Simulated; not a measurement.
# Ho2Al4, PBE +U: a self-consistent calculation at fixed positions

Program: an electronic-structure code (development build), plane waves with its own PAW datasets. The cell is a known structure type with other elements put in, then strained and with its atoms displaced. It was generated, and needn't be a real material.

## Input

Lengths are in Å, energies in eV and positions fractional. Keys for the starting density, mixing and convergence are left out.

```yaml
crystal:
  lattice:
    - [-0.114107, 4.202436, 4.054577]
    - [3.916053, -0.038965, 3.979435]
    - [3.90735, 4.118592, -0.030262]
  atoms:
    - { symbol: Ho, position: [0.165579, 0.181851, 0.067456], spin: 4.0 }
    - { symbol: Ho, position: [0.887126, 0.833752, 0.847598], spin: 4.0 }
    - { symbol: Al, position: [0.465048, 0.49367, 0.56311] }
    - { symbol: Al, position: [0.040808, 0.502152, 0.486855] }
    - { symbol: Al, position: [0.494233, 0.527597, 0.947828] }
    - { symbol: Al, position: [0.493593, 0.962016, 0.583903] }
kpoints:
  mp_grid: { grid: [4, 4, 4], shift: [0.5, 0.5, 0.0] }
magnetization:
  spin_polarized: true
scf:
  occupations: { method: gaussian, width: 0.0271 }
hamiltonian:
  pseudopotentials: { kind: paw }
  xc: pbe
  hubbard:
    projectors: all-electron-ortho-atomic
    sites: [{ species: Ho, l: f, u_eff: 5.75 }]
basis:
  ecutwfc: 420
```

## Result

- Free energy: -24787.8117 eV per cell, -4131.3019 eV per atom (its zero depends on the PAW datasets)
- Energy extrapolated to zero smearing: -24787.8108 eV per cell
- Valence electrons: 54
- k-points at the start of the run: 32
- Spin: collinear
- Total spin moment of the cell: about 8.7 μB

Electrons near each atom are the smooth valence density's integral over a sphere (radii in Å: Ho 1.40, Al 1.40). The spheres may overlap, only waves up to 11 Å⁻¹ are summed, and the values aren't ionic charges. The spin moments are the program's own, from other spheres that don't overlap.

| Atom | Electrons | Spin moment, μB |
|---|---|---|
| Ho 1 | 18.85 | 4.10 |
| Ho 2 | 18.80 | 4.12 |
| Al 3 | 2.23 | 0.00 |
| Al 4 | 2.01 | -0.01 |
| Al 5 | 2.26 | 0.00 |
| Al 6 | 2.18 | 0.00 |

Long-wave Fourier components of the smooth valence density, as the integral over the cell of the density times exp(-iG·r), in electrons:

| h k l | d, Å | Re | Im |
|---|---|---|---|
| 1 0 0 | 4.791 | 18.3 | -4.57 |
| 0 1 0 | 4.672 | 12.3 | -0.16 |
| 0 0 1 | 4.663 | 22.3 | 8.79 |
| 1 1 1 | 4.612 | -26.8 | -1.76 |
| 1 0 1 | 4.178 | 0.09 | -1.16 |
| 1 1 0 | 4.031 | -12.1 | 2.79 |
| 0 1 1 | 3.966 | -6.59 | -1.69 |
| 1 -1 0 | 2.921 | 25.4 | -2.54 |
| 2 1 1 | 2.916 | -24.0 | 2.57 |
| 0 1 -1 | 2.886 | 22.8 | -7.37 |
| 1 0 -1 | 2.865 | 22.8 | -9.87 |
| 1 1 2 | 2.835 | -23.7 | -7.57 |
| 1 2 1 | 2.791 | -20.6 | -0.06 |
| 2 0 1 | 2.534 | -18.2 | 1.40 |

This state isn't known to be the ground state. An open f shell has many self-consistent states, and a run often ends in a higher one.
